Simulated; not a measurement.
# NC2H2Cl, r2SCAN: a self-consistent calculation at fixed positions

Program: an electronic-structure code (development build), plane waves with its own PAW datasets. The system is an isolated atom, molecule or cluster in a periodic box.

## Input

Lengths are in Å, energies in eV and positions fractional. Keys for the starting density, mixing and convergence are left out.

```yaml
crystal:
  lattice:
    - [12.241693, 0.0, 0.0]
    - [0.0, 12.580696, 0.0]
    - [0.0, 0.0, 11.155207]
  atoms:
    - { symbol: "N", position: [0.451248249, 0.498284215, 0.533639345], spin: 0.0 }
    - { symbol: C, position: [0.450539738, 0.577077259, 0.454175104], spin: 0.0 }
    - { symbol: C, position: [0.549264955, 0.450210571, 0.580990906], spin: 2.0 }
    - { symbol: H, position: [0.523819482, 0.61004951, 0.422172594], spin: 0.0 }
    - { symbol: H, position: [0.374418542, 0.605667485, 0.419009094], spin: 0.0 }
    - { symbol: Cl, position: [0.625581458, 0.38995049, 0.456953074], spin: 0.0 }
kpoints:
  mp_grid: { grid: [1, 1, 1], shift: [0.0, 0.0, 0.0] }
magnetization:
  spin_polarized: true
scf:
  occupations: { method: fermi_dirac }
hamiltonian:
  pseudopotentials: { kind: paw }
  xc: r2scan
basis:
  ecutwfc: 500
```

## Result

- Free energy: -1999.9683 eV per cell, -333.3280 eV per atom (its zero depends on the PAW datasets)
- Energy extrapolated to zero smearing: -1999.9683 eV per cell
- Valence electrons: 22
- k-points at the start of the run: 1
- Spin: collinear, with every site's spin moment under 0.01 μB

Electrons near each atom are the smooth valence density's integral over a sphere (radii in Å: N 1.02, C 1.06, H 0.66, Cl 1.28). The spheres may overlap, only waves up to 11 Å⁻¹ are summed, and the values aren't ionic charges.

| Atom | Electrons |
|---|---|
| N 1 | 5.28 |
| C 2 | 4.63 |
| C 3 | 3.75 |
| H 4 | 0.92 |
| H 5 | 0.89 |
| Cl 6 | 6.25 |

Long-wave Fourier components of the smooth valence density, as its integral over the cell times exp(-iG·r), in electrons:

| h k l | d, Å | Re | Im |
|---|---|---|---|
| 0 1 0 | 12.581 | -18.7 | -2.70 |
| 1 0 0 | 12.242 | -18.3 | 2.81 |
| 0 0 1 | 11.155 | -19.8 | -0.71 |
| 1 1 0 | 8.774 | 19.9 | -0.27 |
| 1 -1 0 | 8.774 | 11.7 | -3.28 |
| 0 1 1 | 8.347 | 17.3 | 2.49 |
| 0 1 -1 | 8.347 | 16.3 | 2.32 |
| 1 0 1 | 8.245 | 16.8 | -2.25 |
| 1 0 -1 | 8.245 | 16.1 | -2.60 |
| 1 1 1 | 6.896 | -18.7 | -0.37 |
| 1 1 -1 | 6.896 | -17.0 | 0.73 |
| 1 -1 1 | 6.896 | -10.0 | 3.90 |
| 1 -1 -1 | 6.896 | -10.9 | 1.68 |
| 0 2 0 | 6.290 | 10.9 | 3.57 |

This state isn't known to be the ground state.
